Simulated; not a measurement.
# CuHg2Ti, PBE: a self-consistent calculation at fixed positions

Program: an electronic-structure code (development build), plane waves with its own PAW datasets. The cell is strained, with displaced atoms. It was generated, and needn't be a real material.

## Input

Lengths are in Å, energies in eV and positions fractional. Keys for the starting density, mixing and convergence are left out.

```yaml
crystal:
  lattice:
    - [-0.021084, 3.132513, 3.112941]
    - [3.046421, 0.008057, 3.0838]
    - [3.11406, 3.171011, -0.059582]
  atoms:
    - { symbol: Cu, position: [0.534754, 0.512308, 0.478607] }
    - { symbol: Hg, position: [0.796207, 0.773889, 0.751609] }
    - { symbol: Hg, position: [0.928894, 0.046973, 0.988487] }
    - { symbol: Ti, position: [0.234737, 0.291591, 0.278822] }
kpoints:
  mp_grid: { grid: [5, 5, 5], shift: [0.0, 0.0, 0.5] }
magnetization:
  spin_polarized: false
scf:
  occupations: { method: fermi_dirac }
  lower_state_search: "off"
hamiltonian:
  pseudopotentials: { kind: paw }
  xc: pbe
basis:
  ecutwfc: 420
```

## Result

- Free energy: -36748.8960 eV per cell, -9187.2240 eV per atom (its zero depends on the PAW datasets)
- Energy extrapolated to zero smearing: -36748.8605 eV per cell
- Valence electrons: 71
- k-points at the start of the run: 63
- Spin: not polarised

Electrons near each atom are the smooth valence density's integral over a sphere (radii in Å: Cu 1.40, Hg 1.40, Ti 1.40). The spheres may overlap, only waves up to 11 Å⁻¹ are summed, and the values aren't ionic charges.

| Atom | Electrons |
|---|---|
| Cu 1 | 18.81 |
| Hg 2 | 19.10 |
| Hg 3 | 19.18 |
| Ti 4 | 11.08 |

Long-wave Fourier components of the smooth valence density, as its integral over the cell times exp(-iG·r), in electrons:

| h k l | d, Å | Re | Im |
|---|---|---|---|
| 0 0 1 | 3.669 | -2.67 | 5.05 |
| 1 0 0 | 3.610 | 2.42 | 14.9 |
| 1 1 1 | 3.576 | -4.97 | 0.66 |
| 0 1 0 | 3.564 | -2.07 | 3.12 |
| 1 0 1 | 3.147 | 6.16 | 9.69 |
| 1 1 0 | 3.127 | 7.85 | 4.37 |
| 0 1 1 | 3.090 | 7.87 | 3.30 |
| 1 0 -1 | 2.230 | 33.9 | -1.95 |
| 0 1 -1 | 2.229 | 34.9 | -7.53 |
| 1 1 2 | 2.221 | 33.7 | -4.46 |
| 2 1 1 | 2.208 | 30.1 | -6.34 |
| 1 -1 0 | 2.189 | 32.3 | 4.89 |
| 1 2 1 | 2.167 | 31.9 | -11.4 |
| 1 0 2 | 1.911 | -5.98 | 1.07 |

This state isn't known to be the ground state.
